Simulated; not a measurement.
# Tl4Si2P4, a composed functional: a self-consistent calculation at fixed positions

Program: an electronic-structure code (development build), plane waves with its own PAW datasets. The cell is a known structure type with other elements put in, at an estimated volume. It was generated, and needn't be a real material.

## Input

Lengths are in Å, energies in eV and positions fractional. Keys for the starting density, mixing and convergence are left out.

```yaml
crystal:
  lattice:
    - [0.0, 0.0, 5.674385]
    - [6.468854, -3.416903, 2.837192]
    - [6.468854, 3.416903, -2.837192]
  atoms:
    - { symbol: Tl, position: [0.3364, 0.0147, 0.6875] }
    - { symbol: Tl, position: [0.6636, 0.9853, 0.3125] }
    - { symbol: Tl, position: [0.1636, 0.6875, 0.0147] }
    - { symbol: Tl, position: [0.8364, 0.3125, 0.9853] }
    - { symbol: Si, position: [0.25, 0.5, 0.5] }
    - { symbol: Si, position: [0.75, 0.5, 0.5] }
    - { symbol: P, position: [0.348, 0.7393, 0.4353] }
    - { symbol: P, position: [0.652, 0.2607, 0.5647] }
    - { symbol: P, position: [0.152, 0.4353, 0.7393] }
    - { symbol: P, position: [0.848, 0.5647, 0.2607] }
kpoints:
  mp_grid: { grid: [4, 3, 3], shift: [0.5, 0.0, 0.0] }
magnetization:
  spin_polarized: false
scf:
  occupations: { method: cold, width: 0.0166 }
  lower_state_search: "off"
hamiltonian:
  pseudopotentials: { kind: paw }
  xc: { exchange: b88, correlation: pbe }
basis:
  ecutwfc: 420
```

## Result

- Free energy: -50258.2447 eV per cell, -5025.8245 eV per atom (its zero depends on the PAW datasets)
- Energy extrapolated to zero smearing: -50258.2445 eV per cell
- Valence electrons: 80
- k-points at the start of the run: 12
- Spin: not polarised

Electrons near each atom are the smooth valence density's integral over a sphere (radii in Å: Tl 1.40, Si 1.40, P 1.39). The spheres may overlap, only waves up to 11 Å⁻¹ are summed, and the values aren't ionic charges.

| Atom | Electrons |
|---|---|
| Tl 1 | 11.16 |
| Tl 2 | 11.16 |
| Tl 3 | 11.16 |
| Tl 4 | 11.16 |
| Si 5 | 4.54 |
| Si 6 | 4.54 |
| P 7 | 4.90 |
| P 8 | 4.90 |
| P 9 | 4.90 |
| P 10 | 4.90 |

Long-wave Fourier components of the smooth valence density, as its integral over the cell times exp(-iG·r), in electrons:

| h k l | d, Å | Re | Im |
|---|---|---|---|
| 0 1 1 | 6.469 | 0.47 | 0.00 |
| 0 0 1 | 6.043 | -0.40 | 0.00 |
| 0 1 0 | 6.043 | -0.40 | 0.00 |
| 0 1 2 | 3.647 | -19.0 | 0.00 |
| 0 2 1 | 3.647 | -19.0 | 0.00 |
| 1 0 -2 | 3.619 | 19.3 | 0.00 |
| 1 1 1 | 3.619 | 19.3 | 0.00 |
| 1 2 0 | 3.619 | -19.3 | 0.00 |
| 1 -1 -1 | 3.619 | -19.3 | 0.00 |
| 0 1 -1 | 3.417 | -14.6 | 0.00 |
| 0 2 2 | 3.234 | -26.8 | 0.00 |
| 0 0 2 | 3.021 | 4.86 | 0.00 |
| 0 2 0 | 3.021 | 4.86 | 0.00 |
| 1 0 1 | 2.855 | 21.9 | 0.00 |

This state isn't known to be the ground state.
